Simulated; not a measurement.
# K2Cd2Sb2, RPBE: a self-consistent calculation at fixed positions

Program: an electronic-structure code (development build), plane waves with its own PAW datasets. The cell is a known structure type with other elements put in, at an estimated volume. It was generated, and needn't be a real material.

## Input

Lengths are in Å, energies in eV and positions fractional. Keys for the starting density, mixing and convergence are left out.

```yaml
crystal:
  lattice:
    - [4.721418, 0.0, 0.0]
    - [-2.360709, 4.088873, 0.0]
    - [0.0, 0.0, 10.91958]
  atoms:
    - { symbol: K, position: [0.0, 0.0, 0.0] }
    - { symbol: K, position: [0.0, 0.0, 0.5] }
    - { symbol: Cd, position: [0.3333, 0.6667, 0.75] }
    - { symbol: Cd, position: [0.6666, 0.3333, 0.25] }
    - { symbol: Sb, position: [0.3333, 0.6667, 0.25] }
    - { symbol: Sb, position: [0.6666, 0.3333, 0.75] }
kpoints:
  mp_grid: { grid: [5, 5, 2], shift: [0.0, 0.0, 0.0] }
magnetization:
  spin_polarized: false
scf:
  occupations: { method: fermi_dirac, width: 0.0264 }
  lower_state_search: "off"
hamiltonian:
  pseudopotentials: { kind: paw }
  xc: rpbe
basis:
  ecutwfc: 420
```

## Result

- Free energy: -32598.1130 eV per cell, -5433.0188 eV per atom (its zero depends on the PAW datasets)
- Energy extrapolated to zero smearing: -32598.1130 eV per cell
- Valence electrons: 88
- k-points at the start of the run: 18
- Spin: not polarised

Electrons near each atom are the smooth valence density's integral over a sphere (radii in Å: K 1.40, Cd 1.40, Sb 1.40). The spheres may overlap, only waves up to 11 Å⁻¹ are summed, and the values aren't ionic charges.

| Atom | Electrons |
|---|---|
| K 1 | 7.82 |
| K 2 | 7.82 |
| Cd 3 | 18.82 |
| Cd 4 | 18.82 |
| Sb 5 | 13.22 |
| Sb 6 | 13.22 |

Long-wave Fourier components of the smooth valence density, as the integral over the cell of the density times exp(-iG·r), in electrons:

| h k l | d, Å | Re | Im |
|---|---|---|---|
| 0 0 2 | 5.460 | -45.8 | 0.00 |
| 0 1 0 | 4.089 | -14.4 | 0.00 |
| 1 0 0 | 4.089 | -14.4 | -0.01 |
| 1 -1 0 | 4.089 | -14.4 | -0.01 |
| 0 1 1 | 3.829 | -8.17 | 0.00 |
| 0 1 -1 | 3.829 | 8.17 | 0.00 |
| 1 0 1 | 3.829 | 8.17 | 0.00 |
| 1 0 -1 | 3.829 | -8.17 | 0.00 |
| 1 -1 1 | 3.829 | -8.17 | 0.00 |
| 1 -1 -1 | 3.829 | 8.17 | 0.00 |
| 0 1 2 | 3.273 | 34.6 | 0.00 |
| 0 1 -2 | 3.273 | 34.6 | 0.00 |
| 1 0 2 | 3.273 | 34.6 | 0.01 |
| 1 0 -2 | 3.273 | 34.6 | 0.01 |

This state isn't known to be the ground state.
